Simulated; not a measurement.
# S8Na4As4, PBE: a self-consistent calculation at fixed positions

Program: an electronic-structure code (development build), plane waves with its own PAW datasets. The cell is a slab in vacuum. It was generated, and needn't be a real material.

## Input

Lengths are in Å, energies in eV and positions fractional. Keys for the starting density, mixing and convergence are left out.

```yaml
crystal:
  lattice:
    - [13.204391, 0.0, 0.0]
    - [-0.152551, -11.34382, 0.0]
    - [0.0, 0.0, 14.720317]
  atoms:
    - { symbol: S, position: [0.549777, 0.086233, 0.115856] }
    - { symbol: S, position: [0.489504, 0.611258, 0.076053] }
    - { symbol: S, position: [0.969784, 0.854904, 0.074267] }
    - { symbol: S, position: [0.049728, 0.372554, 0.125384] }
    - { symbol: Na, position: [0.999883, 0.138464, 0.111566] }
    - { symbol: Na, position: [0.029999, 0.637998, 0.103913] }
    - { symbol: Na, position: [0.508227, 0.884563, 0.102151] }
    - { symbol: Na, position: [0.508904, 0.360796, 0.105785] }
    - { symbol: S, position: [0.789077, 0.153684, 0.060262] }
    - { symbol: S, position: [0.239264, 0.633564, 0.139203] }
    - { symbol: S, position: [0.721056, 0.834815, 0.147535] }
    - { symbol: S, position: [0.295796, 0.325012, 0.070629] }
    - { symbol: As, position: [0.309103, 0.134964, 0.034912] }
    - { symbol: As, position: [0.328094, 0.618626, 0.034073] }
    - { symbol: As, position: [0.813419, 0.86326, 0.023349] }
    - { symbol: As, position: [0.790573, 0.351347, 0.025326] }
kpoints:
  mp_grid: { grid: [2, 2, 1], shift: [0.5, 0.5, 0.0] }
magnetization:
  spin_polarized: false
scf:
  occupations: { method: fermi_dirac }
  lower_state_search: "off"
hamiltonian:
  pseudopotentials: { kind: paw }
  xc: pbe
basis:
  ecutwfc: 420
```

## Result

- Free energy: -32584.6899 eV per cell, -2036.5431 eV per atom (its zero depends on the PAW datasets)
- Energy extrapolated to zero smearing: -32584.4688 eV per cell
- Valence electrons: 144
- k-points at the start of the run: 2
- Spin: not polarised

Electrons near each atom are the smooth valence density's integral over a sphere (radii in Å: S 1.32, Na 1.40, As 1.40). The spheres may overlap, only waves up to 11 Å⁻¹ are summed, and the values aren't ionic charges.

| Atom | Electrons |
|---|---|
| S 1 | 5.00 |
| S 2 | 5.26 |
| S 3 | 5.30 |
| S 4 | 4.95 |
| Na 5 | 8.16 |
| Na 6 | 8.20 |
| Na 7 | 8.33 |
| Na 8 | 8.13 |
| S 9 | 5.05 |
| S 10 | 5.53 |
| S 11 | 5.17 |
| S 12 | 5.11 |
| As 13 | 13.67 |
| As 14 | 14.37 |
| As 15 | 13.97 |
| As 16 | 13.61 |

Long-wave Fourier components of the smooth valence density, as the integral over the cell of the density times exp(-iG·r), in electrons:

| h k l | d, Å | Re | Im |
|---|---|---|---|
| 0 0 1 | 14.720 | 122 | -59.6 |
| 1 0 0 | 13.203 | -3.98 | 1.16 |
| 0 1 0 | 11.344 | 0.43 | -2.04 |
| 1 0 1 | 9.829 | -5.53 | 2.98 |
| 1 0 -1 | 9.829 | -2.03 | -0.06 |
| 0 1 1 | 8.985 | 1.15 | -3.01 |
| 0 1 -1 | 8.985 | -0.21 | -3.08 |
| 1 -1 0 | 8.662 | 2.94 | 16.8 |
| 1 1 0 | 8.548 | 1.18 | 18.2 |
| 1 -1 1 | 7.465 | 14.1 | 13.1 |
| 1 -1 -1 | 7.465 | -6.46 | 10.7 |
| 1 1 1 | 7.392 | 12.4 | 17.1 |
| 1 1 -1 | 7.392 | -6.06 | 11.5 |
| 0 0 2 | 7.360 | 70.5 | -89.1 |

This state isn't known to be the ground state.
